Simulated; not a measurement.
# Si4Hf2, PBE: a self-consistent calculation at fixed positions

Program: an electronic-structure code (development build), plane waves with its own PAW datasets. The cell is strained, with displaced atoms. It was generated, and needn't be a real material.

## Input

Lengths are in Å, energies in eV and positions fractional. Keys for the starting density, mixing and convergence are left out.

```yaml
crystal:
  lattice:
    - [3.652705, -0.001948, 0.004204]
    - [1.830216, -7.240869, 0.014812]
    - [-0.004169, 0.006352, -3.609753]
  atoms:
    - { symbol: Si, position: [0.433238, 0.129715, 0.741499] }
    - { symbol: Si, position: [0.549378, 0.884705, 0.239445] }
    - { symbol: Hf, position: [0.101134, 0.783137, 0.736114] }
    - { symbol: Hf, position: [0.889894, 0.214919, 0.253332] }
    - { symbol: Si, position: [0.753619, 0.499202, 0.763911] }
    - { symbol: Si, position: [0.231939, 0.503076, 0.268217] }
kpoints:
  mp_grid: { grid: [5, 3, 5], shift: [0.0, 0.5, 0.0] }
magnetization:
  spin_polarized: false
scf:
  occupations: { method: fermi_dirac }
  lower_state_search: "off"
hamiltonian:
  pseudopotentials: { kind: paw }
  xc: pbe
basis:
  ecutwfc: 420
```

## Result

- Free energy: -33989.1285 eV per cell, -5664.8547 eV per atom (its zero depends on the PAW datasets)
- Energy extrapolated to zero smearing: -33989.1064 eV per cell
- Valence electrons: 68
- k-points at the start of the run: 38
- Spin: not polarised

Electrons near each atom are the smooth valence density's integral over a sphere (radii in Å: Si 1.40, Hf 1.40). The spheres may overlap, only waves up to 11 Å⁻¹ are summed, and the values aren't ionic charges.

| Atom | Electrons |
|---|---|
| Si 1 | 3.66 |
| Si 2 | 3.64 |
| Hf 3 | 24.26 |
| Hf 4 | 24.29 |
| Si 5 | 3.60 |
| Si 6 | 3.61 |

Long-wave Fourier components of the smooth valence density, as its integral over the cell times exp(-iG·r), in electrons:

| h k l | d, Å | Re | Im |
|---|---|---|---|
| 0 1 0 | 7.240 | 8.35 | -0.10 |
| 0 2 0 | 3.620 | -32.0 | -0.50 |
| 0 0 1 | 3.610 | -2.15 | -0.07 |
| 1 1 0 | 3.543 | 26.4 | 0.97 |
| 1 0 0 | 3.541 | 27.5 | 0.71 |
| 0 1 -1 | 3.235 | 33.4 | -0.76 |
| 0 1 1 | 3.226 | -34.0 | -1.41 |
| 1 2 0 | 2.914 | -16.4 | -0.62 |
| 1 -1 0 | 2.911 | -15.9 | -0.41 |
| 0 2 -1 | 2.561 | 13.1 | -0.09 |
| 0 2 1 | 2.552 | -10.0 | -0.51 |
| 1 1 -1 | 2.532 | 17.6 | -0.17 |
| 1 0 -1 | 2.530 | -19.4 | 0.28 |
| 1 0 1 | 2.526 | 16.7 | 1.19 |

This state isn't known to be the ground state.
